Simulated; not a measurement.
# Bi8Rh4, a composed functional: a self-consistent calculation at fixed positions

Program: an electronic-structure code (development build), plane waves with its own PAW datasets. The cell is strained, with displaced atoms. It was generated, and needn't be a real material.

## Input

Lengths are in Å, energies in eV and positions fractional. Keys for the starting density, mixing and convergence are left out.

```yaml
crystal:
  lattice:
    - [6.967644, 0.016651, -0.010628]
    - [0.016347, 6.663989, 0.038871]
    - [-3.271107, 0.027455, 6.092451]
  atoms:
    - { symbol: Bi, position: [0.341443, 0.362137, 0.157914] }
    - { symbol: Bi, position: [0.633008, 0.877407, 0.308725] }
    - { symbol: Bi, position: [0.642983, 0.654655, 0.828163] }
    - { symbol: Bi, position: [0.333553, 0.137477, 0.644407] }
    - { symbol: Bi, position: [0.149076, 0.649014, 0.355948] }
    - { symbol: Bi, position: [0.849393, 0.144027, 0.150877] }
    - { symbol: Bi, position: [0.857181, 0.368068, 0.650699] }
    - { symbol: Bi, position: [0.179178, 0.865931, 0.863017] }
    - { symbol: Rh, position: [0.261765, 0.994829, 0.283164] }
    - { symbol: Rh, position: [0.724367, 0.512832, 0.20042] }
    - { symbol: Rh, position: [0.755885, 0.002079, 0.727626] }
    - { symbol: Rh, position: [0.290985, 0.477083, 0.784159] }
kpoints:
  mp_grid: { grid: [3, 3, 3], shift: [0.5, 0.5, 0.0] }
magnetization:
  spin_polarized: false
scf:
  occupations: { method: fermi_dirac }
  lower_state_search: "off"
hamiltonian:
  pseudopotentials: { kind: paw }
  xc: { exchange: b88, correlation: pbe }
basis:
  ecutwfc: 420
```

## Result

- Free energy: -125209.4671 eV per cell, -10434.1223 eV per atom (its zero depends on the PAW datasets)
- Energy extrapolated to zero smearing: -125209.4073 eV per cell
- Valence electrons: 188
- k-points at the start of the run: 14
- Spin: not polarised

Electrons near each atom are the smooth valence density's integral over a sphere (radii in Å: Bi 1.40, Rh 1.40). The spheres may overlap, only waves up to 11 Å⁻¹ are summed, and the values aren't ionic charges.

| Atom | Electrons |
|---|---|
| Bi 1 | 12.98 |
| Bi 2 | 12.99 |
| Bi 3 | 13.03 |
| Bi 4 | 13.05 |
| Bi 5 | 12.94 |
| Bi 6 | 12.94 |
| Bi 7 | 12.89 |
| Bi 8 | 12.92 |
| Rh 9 | 16.57 |
| Rh 10 | 16.42 |
| Rh 11 | 16.34 |
| Rh 12 | 16.50 |

Long-wave Fourier components of the smooth valence density, as its integral over the cell times exp(-iG·r), in electrons:

| h k l | d, Å | Re | Im |
|---|---|---|---|
| 0 1 0 | 6.664 | 2.38 | -0.31 |
| 1 0 0 | 6.133 | -8.15 | -3.32 |
| 0 0 1 | 6.087 | 3.55 | -1.03 |
| 1 0 -1 | 5.960 | -2.71 | 3.15 |
| 1 1 0 | 4.535 | 1.13 | -4.26 |
| 0 1 1 | 4.521 | -6.21 | -0.67 |
| 1 -1 0 | 4.491 | 4.18 | 1.89 |
| 0 1 -1 | 4.468 | -11.4 | 3.64 |
| 1 -1 -1 | 4.446 | 36.0 | -2.85 |
| 1 1 -1 | 4.438 | 31.7 | -1.57 |
| 1 0 1 | 3.558 | -2.98 | 3.35 |
| 2 0 -1 | 3.482 | 6.09 | 1.46 |
| 1 0 -2 | 3.456 | -13.7 | -3.38 |
| 0 2 0 | 3.332 | 33.9 | 3.06 |

This state isn't known to be the ground state.
